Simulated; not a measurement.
# Ba2P2Ag2, PBEsol: a self-consistent calculation at fixed positions

Program: an electronic-structure code (development build), plane waves with its own PAW datasets. The cell matches entry 7209317 of the Crystallography Open Database, at 1.042 times its volume per atom.

## Input

Lengths are in Å, energies in eV and positions fractional. Keys for the starting density, mixing and convergence are left out.

```yaml
crystal:
  lattice:
    - [2.279288, 3.947843, 0.0]
    - [-2.279288, 3.947843, 0.0]
    - [0.0, 0.0, 8.95087]
  atoms:
    - { symbol: Ba, position: [0.0, 0.0, 0.0] }
    - { symbol: Ba, position: [0.0, 0.0, 0.5] }
    - { symbol: P, position: [0.3333, 0.3334, 0.25] }
    - { symbol: P, position: [0.6666, 0.6667, 0.75] }
    - { symbol: Ag, position: [0.3333, 0.3334, 0.75] }
    - { symbol: Ag, position: [0.6666, 0.6667, 0.25] }
kpoints:
  mp_grid: { grid: [5, 5, 2], shift: [0.0, 0.0, 0.5] }
magnetization:
  spin_polarized: false
scf:
  occupations: { method: fermi_dirac }
  lower_state_search: "off"
hamiltonian:
  pseudopotentials: { kind: paw }
  xc: pbesol
basis:
  ecutwfc: 420
```

## Result

- Free energy: -28254.3135 eV per cell, -4709.0522 eV per atom (its zero depends on the PAW datasets)
- Energy extrapolated to zero smearing: -28254.3069 eV per cell
- Valence electrons: 68
- k-points at the start of the run: 9
- Spin: not polarised

Electrons near each atom are the smooth valence density's integral over a sphere (radii in Å: Ba 1.40, P 1.39, Ag 1.40). The spheres may overlap, only waves up to 11 Å⁻¹ are summed, and the values aren't ionic charges.

| Atom | Electrons |
|---|---|
| Ba 1 | 7.36 |
| Ba 2 | 7.36 |
| P 3 | 4.37 |
| P 4 | 4.37 |
| Ag 5 | 18.09 |
| Ag 6 | 18.09 |

Long-wave Fourier components of the smooth valence density, as its integral over the cell times exp(-iG·r), in electrons:

| h k l | d, Å | Re | Im |
|---|---|---|---|
| 0 0 2 | 4.475 | -26.1 | 0.00 |
| 1 1 0 | 3.948 | -7.46 | 0.00 |
| 0 1 0 | 3.948 | -7.48 | 0.01 |
| 1 0 0 | 3.948 | -7.48 | -0.01 |
| 1 1 1 | 3.612 | -20.1 | 0.00 |
| 1 1 -1 | 3.612 | 20.1 | 0.00 |
| 0 1 1 | 3.612 | 20.1 | -0.01 |
| 0 1 -1 | 3.612 | -20.1 | 0.01 |
| 1 0 1 | 3.612 | 20.1 | 0.01 |
| 1 0 -1 | 3.612 | -20.1 | -0.01 |
| 1 1 2 | 2.961 | 20.9 | 0.00 |
| 1 1 -2 | 2.961 | 20.9 | 0.00 |
| 0 1 2 | 2.961 | 20.9 | 0.00 |
| 0 1 -2 | 2.961 | 20.9 | 0.00 |

This state isn't known to be the ground state.
